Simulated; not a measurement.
# AgLaLi2, ωPBEh: a self-consistent calculation at fixed positions

Program: an electronic-structure code (development build), plane waves with its own PAW datasets. The cell is a known structure type with other elements put in, then strained and with its atoms displaced. It was generated, and needn't be a real material.

## Input

Lengths are in Å, energies in eV and positions fractional. Keys for the starting density, mixing and convergence are left out.

```yaml
crystal:
  lattice:
    - [-0.130448, 3.417141, 3.472238]
    - [3.380605, -0.143062, 3.484851]
    - [3.273462, 3.32261, -0.035918]
  atoms:
    - { symbol: Ag, position: [0.818672, 0.70232, 0.712868] }
    - { symbol: La, position: [0.07804, 0.034596, 0.908862] }
    - { symbol: Li, position: [0.541946, 0.456865, 0.470881] }
    - { symbol: Li, position: [0.279821, 0.259757, 0.258858] }
kpoints:
  mp_grid: { grid: [3, 3, 3], shift: [0, 0, 0] }
magnetization:
  spin_polarized: false
scf:
  occupations: { method: fermi_dirac, width: 0.0217 }
hamiltonian:
  pseudopotentials: { kind: paw }
  xc: wpbeh
basis:
  ecutwfc: 420
```

## Result

The hybrid ran on the mesh above. Its free energy and density were then corrected to a 5×5×5 mesh, by adding the change that a PBE run showed between the two meshes.

- Free energy: -14250.0671 eV per cell, -3562.5168 eV per atom (its zero depends on the PAW datasets)
- Valence electrons: 36
- k-points at the start of the run: 14
- Spin: not polarised

Electrons near each atom are the smooth valence density's integral over a sphere (radii in Å: Ag 1.40, La 1.40, Li 1.40). The spheres may overlap, only waves up to 11 Å⁻¹ are summed, and the values aren't ionic charges.

| Atom | Electrons |
|---|---|
| Ag 1 | 18.22 |
| La 2 | 8.27 |
| Li 3 | 2.73 |
| Li 4 | 2.82 |

Long-wave Fourier components of the smooth valence density, as its integral over the cell times exp(-iG·r), in electrons:

| h k l | d, Å | Re | Im |
|---|---|---|---|
| 0 1 0 | 4.077 | -0.91 | 10.4 |
| 1 0 0 | 4.058 | 9.06 | 9.33 |
| 0 0 1 | 3.907 | -0.85 | 14.9 |
| 1 1 1 | 3.853 | 5.60 | -13.8 |
| 1 1 0 | 3.496 | -9.93 | -0.86 |
| 1 0 1 | 3.435 | -8.65 | 3.42 |
| 0 1 1 | 3.386 | -7.52 | -4.22 |
| 1 -1 0 | 2.500 | 13.7 | -8.96 |
| 0 1 -1 | 2.468 | 15.7 | -1.07 |
| 1 0 -1 | 2.442 | 12.6 | -9.71 |
| 2 1 1 | 2.433 | 15.0 | -5.79 |
| 1 2 1 | 2.423 | 15.0 | 3.33 |
| 1 1 2 | 2.332 | 14.7 | 4.38 |
| 1 -1 1 | 2.120 | 4.26 | 7.42 |

This state isn't known to be the ground state.
